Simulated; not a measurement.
# Ge2Fe2DyN, PBE: a self-consistent calculation at fixed positions

Program: an electronic-structure code (development build), plane waves with its own PAW datasets. The cell is a crystal's, with a point defect. It was generated, and needn't be a real material.

## Input

Lengths are in Å, energies in eV and positions fractional. Keys for the starting density, mixing and convergence are left out.

```yaml
crystal:
  lattice:
    - [-0.058127, 4.095484, -0.013194]
    - [4.137605, -0.058127, -0.009089]
    - [2.051739, 2.036098, -5.51417]
  atoms:
    - { symbol: Ge, position: [0.396081, 0.379358, 0.230737] }
    - { symbol: Ge, position: [0.611904, 0.616983, 0.764082] }
    - { symbol: Fe, position: [0.748099, 0.239808, 0.508546] }
    - { symbol: Fe, position: [0.252991, 0.748249, 0.497643] }
    - { symbol: Dy, position: [0.989267, 0.001108, 0.001937] }
    - { symbol: "N", position: [0.978759, 0.964009, 0.38271] }
kpoints:
  mp_grid: { grid: [5, 5, 3], shift: [0.5, 0.5, 0.0] }
magnetization:
  spin_polarized: false
scf:
  occupations: { method: fermi_dirac }
  lower_state_search: "off"
hamiltonian:
  pseudopotentials: { kind: paw }
  xc: pbe
basis:
  ecutwfc: 420
```

## Result

- Free energy: -28537.3283 eV per cell, -4756.2214 eV per atom (its zero depends on the PAW datasets)
- Energy extrapolated to zero smearing: -28536.9063 eV per cell
- Valence electrons: 85
- k-points at the start of the run: 38
- Spin: not polarised

Electrons near each atom are the smooth valence density's integral over a sphere (radii in Å: Ge 1.40, Fe 1.40, Dy 1.40, N 1.02). The spheres may overlap, only waves up to 11 Å⁻¹ are summed, and the values aren't ionic charges.

| Atom | Electrons |
|---|---|
| Ge 1 | 13.19 |
| Ge 2 | 13.18 |
| Fe 3 | 16.33 |
| Fe 4 | 16.54 |
| Dy 5 | 17.98 |
| N 6 | 5.23 |

Long-wave Fourier components of the smooth valence density, as its integral over the cell times exp(-iG·r), in electrons:

| h k l | d, Å | Re | Im |
|---|---|---|---|
| 0 0 1 | 5.503 | -12.4 | -2.55 |
| 0 1 1 | 3.878 | -3.68 | -3.94 |
| 0 1 0 | 3.866 | 3.17 | 0.61 |
| 1 0 1 | 3.845 | -3.66 | -2.01 |
| 1 0 0 | 3.829 | 1.11 | 1.96 |
| 1 -1 0 | 2.952 | 12.1 | 0.86 |
| 1 1 1 | 2.870 | 7.33 | -2.66 |
| 0 0 2 | 2.752 | 15.7 | 1.39 |
| 0 1 2 | 2.751 | 21.1 | 3.06 |
| 1 0 2 | 2.741 | 24.4 | 3.53 |
| 0 1 -1 | 2.739 | 18.7 | 1.50 |
| 1 0 -1 | 2.724 | 20.1 | 2.36 |
| 1 -1 1 | 2.603 | 30.5 | -2.34 |
| 1 -1 -1 | 2.600 | 33.3 | 2.55 |

This state isn't known to be the ground state.
